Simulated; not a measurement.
# Sr2V2O6, r2SCAN +U: a self-consistent calculation at fixed positions

Program: an electronic-structure code (development build), plane waves with its own PAW datasets. The cell matches entry 1512119 of the Crystallography Open Database, at 1.004 times its volume per atom.

## Input

Lengths are in Å, energies in eV and positions fractional. Keys for the starting density, mixing and convergence are left out.

```yaml
crystal:
  lattice:
    - [7.68922001, 0.0, 0.0]
    - [0.0, 3.84461, 0.0]
    - [0.0, 0.0, 3.84461]
  atoms:
    - { symbol: Sr, position: [0.25, 0.5, 0.5] }
    - { symbol: Sr, position: [0.75, 0.5, 0.5] }
    - { symbol: V, position: [0.0, 0.0, 0.0] }
    - { symbol: V, position: [0.5, 0.0, 0.0] }
    - { symbol: O, position: [0.25, 0.0, 0.0] }
    - { symbol: O, position: [0.75, 0.0, 0.0] }
    - { symbol: O, position: [0.0, 0.5, 0.0] }
    - { symbol: O, position: [0.5, 0.5, 0.0] }
    - { symbol: O, position: [0.0, 0.0, 0.5] }
    - { symbol: O, position: [0.5, 0.0, 0.5] }
kpoints:
  mp_grid: { grid: [3, 5, 5], shift: [0.5, 0.0, 0.0] }
magnetization:
  spin_polarized: true
scf:
  occupations: { method: fermi_dirac }
hamiltonian:
  pseudopotentials: { kind: paw }
  xc: r2scan
  hubbard:
    projectors: all-electron-ortho-atomic
    sites: [{ species: V, l: d, u: 3.47, j: 0.66 }]
basis:
  ecutwfc: 500
```

## Result

- Free energy: -16365.5951 eV per cell, -1636.5595 eV per atom (its zero depends on the PAW datasets)
- Energy extrapolated to zero smearing: -16365.5819 eV per cell
- Valence electrons: 82
- k-points at the start of the run: 38 (the crystal's symmetry wasn't imposed)
- Spin: collinear
- Total spin moment of the cell: about 2.0 μB

Electrons near each atom are the smooth valence density's integral over a sphere (radii in Å: Sr 1.40, V 1.40, O 0.95). The spheres may overlap, only waves up to 11 Å⁻¹ are summed, and the values aren't ionic charges. The spin moments are the program's own, from other spheres that don't overlap.

| Atom | Electrons | Spin moment, μB |
|---|---|---|
| Sr 1 | 8.08 | 0.00 |
| Sr 2 | 8.08 | 0.00 |
| V 3 | 13.37 | 0.84 |
| V 4 | 13.37 | 0.84 |
| O 5 | 5.80 | -0.01 |
| O 6 | 5.80 | -0.01 |
| O 7 | 5.79 | -0.03 |
| O 8 | 5.79 | -0.03 |
| O 9 | 5.79 | -0.03 |
| O 10 | 5.79 | -0.03 |

Long-wave Fourier components of the smooth valence density, as its integral over the cell times exp(-iG·r), in electrons:

| h k l | d, Å | Re | Im |
|---|---|---|---|
| 2 0 0 | 3.845 | 17.1 | 0.00 |
| 0 0 1 | 3.845 | 17.2 | 0.00 |
| 0 1 0 | 3.845 | 17.2 | 0.00 |
| 2 0 1 | 2.719 | 14.7 | 0.00 |
| 2 0 -1 | 2.719 | 14.7 | 0.00 |
| 2 1 0 | 2.719 | 14.7 | 0.00 |
| 2 -1 0 | 2.719 | 14.7 | 0.00 |
| 0 1 1 | 2.719 | 14.8 | 0.00 |
| 0 1 -1 | 2.719 | 14.8 | 0.00 |
| 1 1 1 | 2.563 | -0.10 | 0.00 |
| 1 1 -1 | 2.563 | 0.10 | 0.00 |
| 1 -1 1 | 2.563 | 0.10 | 0.00 |
| 1 -1 -1 | 2.563 | -0.10 | 0.00 |
| 2 1 1 | 2.220 | -14.2 | 0.00 |

This state isn't known to be the ground state.
